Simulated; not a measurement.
# Li2Nb2O6, r2SCAN: a self-consistent calculation at fixed positions

Program: an electronic-structure code (development build), plane waves with its own PAW datasets. The cell matches entry 9016248 of the Crystallography Open Database, at 0.984 times its volume per atom.

## Input

Lengths are in Å, energies in eV and positions fractional. Keys for the starting density, mixing and convergence are left out.

```yaml
crystal:
  lattice:
    - [2.59183764, 1.49639338, 4.75932403]
    - [-2.59183764, 1.49639338, 4.75932403]
    - [0.0, -2.99279671, 4.75932403]
  atoms:
    - { symbol: Li, position: [0.379, 0.379, 0.379] }
    - { symbol: Li, position: [0.621, 0.621, 0.621] }
    - { symbol: Nb, position: [0.1457, 0.1457, 0.1457] }
    - { symbol: Nb, position: [0.8543, 0.8543, 0.8543] }
    - { symbol: O, position: [0.546, 0.943, 0.225] }
    - { symbol: O, position: [0.225, 0.546, 0.943] }
    - { symbol: O, position: [0.943, 0.225, 0.546] }
    - { symbol: O, position: [0.454, 0.057, 0.775] }
    - { symbol: O, position: [0.775, 0.454, 0.057] }
    - { symbol: O, position: [0.057, 0.775, 0.454] }
kpoints:
  mp_grid: { grid: [4, 4, 4], shift: [0.0, 0.0, 0.0] }
magnetization:
  spin_polarized: false
scf:
  occupations: { method: gaussian, width: 0.0282 }
  lower_state_search: "off"
hamiltonian:
  pseudopotentials: { kind: paw }
  xc: r2scan
basis:
  ecutwfc: 500
```

## Result

- Free energy: -12960.6326 eV per cell, -1296.0633 eV per atom (its zero depends on the PAW datasets)
- Energy extrapolated to zero smearing: -12960.6326 eV per cell
- Valence electrons: 68
- k-points at the start of the run: 14
- Spin: not polarised

Electrons near each atom are the smooth valence density's integral over a sphere (radii in Å: Li 1.40, Nb 1.40, O 0.95). The spheres may overlap, only waves up to 11 Å⁻¹ are summed, and the values aren't ionic charges.

| Atom | Electrons |
|---|---|
| Li 1 | 3.14 |
| Li 2 | 3.14 |
| Nb 3 | 12.22 |
| Nb 4 | 12.22 |
| O 5 | 5.82 |
| O 6 | 5.82 |
| O 7 | 5.82 |
| O 8 | 5.82 |
| O 9 | 5.82 |
| O 10 | 5.82 |

Long-wave Fourier components of the smooth valence density, as its integral over the cell times exp(-iG·r), in electrons:

| h k l | d, Å | Re | Im |
|---|---|---|---|
| 1 1 1 | 4.759 | -21.8 | 0.00 |
| 0 0 1 | 4.282 | 8.99 | 0.00 |
| 0 1 0 | 4.282 | 8.99 | 0.00 |
| 1 0 0 | 4.282 | 8.99 | 0.00 |
| 0 1 1 | 3.800 | -7.80 | 0.00 |
| 1 0 1 | 3.800 | -7.80 | 0.00 |
| 1 1 0 | 3.800 | -7.80 | 0.00 |
| 1 1 2 | 2.794 | -11.5 | 0.00 |
| 1 2 1 | 2.794 | -11.5 | 0.00 |
| 2 1 1 | 2.794 | -11.5 | 0.00 |
| 0 1 -1 | 2.592 | 2.82 | 0.00 |
| 1 0 -1 | 2.592 | 2.82 | 0.00 |
| 1 -1 0 | 2.592 | 2.82 | 0.00 |
| 1 2 2 | 2.409 | 1.49 | 0.00 |

This state isn't known to be the ground state.
